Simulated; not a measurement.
# C6Ru2, r2SCAN: a self-consistent calculation at fixed positions

Program: an electronic-structure code (development build), plane waves with its own PAW datasets. The cell is a known structure type with other elements put in, then strained and with its atoms displaced. It was generated, and needn't be a real material.

## Input

Lengths are in Å, energies in eV and positions fractional. Keys for the starting density, mixing and convergence are left out.

```yaml
crystal:
  lattice:
    - [4.335192, -0.026514, -0.009414]
    - [-0.026514, 4.215883, -0.012442]
    - [-0.009414, -0.012442, 4.199155]
  atoms:
    - { symbol: C, position: [0.252887, 0.999837, 0.523539] }
    - { symbol: C, position: [0.520007, 0.767788, 0.020585] }
    - { symbol: C, position: [0.758817, 0.009221, 0.508253] }
    - { symbol: C, position: [0.505494, 0.259311, 0.008488] }
    - { symbol: C, position: [0.981863, 0.540231, 0.776608] }
    - { symbol: C, position: [0.006962, 0.516184, 0.229117] }
    - { symbol: Ru, position: [0.011497, 0.964609, 0.96869] }
    - { symbol: Ru, position: [0.494507, 0.533188, 0.484816] }
kpoints:
  mp_grid: { grid: [4, 4, 4], shift: [0.5, 0.0, 0.0] }
magnetization:
  spin_polarized: false
scf:
  occupations: { method: methfessel_paxton, width: 0.0318 }
  lower_state_search: "off"
hamiltonian:
  pseudopotentials: { kind: paw }
  xc: r2scan
basis:
  ecutwfc: 500
```

## Result

- Free energy: -13269.7684 eV per cell, -1658.7210 eV per atom (its zero depends on the PAW datasets)
- Energy extrapolated to zero smearing: -13269.7682 eV per cell
- Valence electrons: 56
- k-points at the start of the run: 32
- Spin: not polarised

Electrons near each atom are the smooth valence density's integral over a sphere (radii in Å: C 1.06, Ru 1.40). The spheres may overlap, only waves up to 11 Å⁻¹ are summed, and the values aren't ionic charges.

| Atom | Electrons |
|---|---|
| C 1 | 3.42 |
| C 2 | 3.44 |
| C 3 | 3.36 |
| C 4 | 3.31 |
| C 5 | 3.54 |
| C 6 | 3.41 |
| Ru 7 | 15.47 |
| Ru 8 | 15.15 |

Long-wave Fourier components of the smooth valence density, as its integral over the cell times exp(-iG·r), in electrons:

| h k l | d, Å | Re | Im |
|---|---|---|---|
| 1 0 0 | 4.335 | 0.10 | -0.63 |
| 0 1 0 | 4.216 | 0.20 | 6.03 |
| 0 0 1 | 4.199 | 0.62 | 1.25 |
| 1 -1 0 | 3.041 | 14.3 | -1.39 |
| 1 0 -1 | 3.023 | 15.1 | -3.22 |
| 1 0 1 | 3.009 | 15.1 | 3.25 |
| 1 1 0 | 3.004 | 14.4 | 0.41 |
| 0 1 -1 | 2.984 | 13.9 | -2.82 |
| 0 1 1 | 2.966 | 13.0 | 3.60 |
| 1 -1 1 | 2.464 | 0.88 | -3.43 |
| 1 -1 -1 | 2.462 | -2.01 | -5.10 |
| 1 1 -1 | 2.451 | -0.59 | 1.85 |
| 1 1 1 | 2.434 | -1.24 | 3.46 |
| 2 0 0 | 2.167 | 15.4 | -0.52 |

This state isn't known to be the ground state.
